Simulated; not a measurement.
# Sn2Rb4Au7, PBE: a self-consistent calculation at fixed positions

Program: an electronic-structure code (development build), plane waves with its own PAW datasets. The cell matches entry 7209423 of the Crystallography Open Database, at 1.001 times its volume per atom.

## Input

Lengths are in Å, energies in eV and positions fractional. Keys for the starting density, mixing and convergence are left out.

```yaml
crystal:
  lattice:
    - [6.803028, 0.0, 0.0]
    - [-3.401514, 5.891596, 0.0]
    - [-3.401514, 1.963865, 9.699562]
  atoms:
    - { symbol: Sn, position: [0.4507, 0.5493, 0.3521] }
    - { symbol: Sn, position: [0.5493, 0.4507, 0.6479] }
    - { symbol: Rb, position: [0.8122, 0.1878, 0.4366] }
    - { symbol: Rb, position: [0.1878, 0.8122, 0.5634] }
    - { symbol: Au, position: [0.0, 0.0, 0.0] }
    - { symbol: Au, position: [0.7867, 0.2133, 0.7688] }
    - { symbol: Au, position: [0.7867, 0.8046, 0.7688] }
    - { symbol: Au, position: [0.1954, 0.2133, 0.7688] }
    - { symbol: Au, position: [0.2133, 0.7867, 0.2312] }
    - { symbol: Au, position: [0.8046, 0.7867, 0.2312] }
    - { symbol: Au, position: [0.2133, 0.1954, 0.2312] }
    - { symbol: Rb, position: [0.6848, 0.3152, 0.0544] }
    - { symbol: Rb, position: [0.3152, 0.6848, 0.9456] }
kpoints:
  mp_grid: { grid: [3, 3, 2], shift: [0.0, 0.0, 0.5] }
magnetization:
  spin_polarized: false
scf:
  occupations: { method: fermi_dirac }
  lower_state_search: "off"
hamiltonian:
  pseudopotentials: { kind: paw }
  xc: pbe
basis:
  ecutwfc: 420
```

## Result

- Free energy: -117167.6864 eV per cell, -9012.8990 eV per atom (its zero depends on the PAW datasets)
- Energy extrapolated to zero smearing: -117167.6326 eV per cell
- Valence electrons: 197
- k-points at the start of the run: 6
- Spin: not polarised

Electrons near each atom are the smooth valence density's integral over a sphere (radii in Å: Sn 1.40, Rb 1.40, Au 1.40). The spheres may overlap, only waves up to 11 Å⁻¹ are summed, and the values aren't ionic charges.

| Atom | Electrons |
|---|---|
| Sn 1 | 12.42 |
| Sn 2 | 12.42 |
| Rb 3 | 7.45 |
| Rb 4 | 7.45 |
| Au 5 | 17.89 |
| Au 6 | 17.89 |
| Au 7 | 17.89 |
| Au 8 | 17.89 |
| Au 9 | 17.89 |
| Au 10 | 17.89 |
| Au 11 | 17.89 |
| Rb 12 | 7.46 |
| Rb 13 | 7.46 |

Long-wave Fourier components of the smooth valence density, as its integral over the cell times exp(-iG·r), in electrons:

| h k l | d, Å | Re | Im |
|---|---|---|---|
| 0 0 1 | 9.700 | 15.5 | 0.00 |
| 0 1 0 | 5.774 | 20.0 | 0.00 |
| 1 0 0 | 5.774 | 20.0 | 0.00 |
| 1 -1 -1 | 5.774 | 20.0 | 0.00 |
| 0 1 1 | 5.461 | 52.0 | 0.00 |
| 1 0 -1 | 5.461 | 52.0 | 0.00 |
| 1 -1 0 | 5.461 | 52.0 | 0.00 |
| 0 0 2 | 4.850 | -63.4 | 0.00 |
| 0 1 -1 | 4.578 | -6.19 | 0.00 |
| 1 0 1 | 4.578 | -6.19 | 0.00 |
| 1 -1 -2 | 4.578 | -6.21 | 0.00 |
| 0 1 2 | 4.140 | -1.03 | 0.00 |
| 1 0 -2 | 4.140 | -1.03 | 0.00 |
| 1 -1 1 | 4.140 | -1.03 | 0.00 |

This state isn't known to be the ground state.
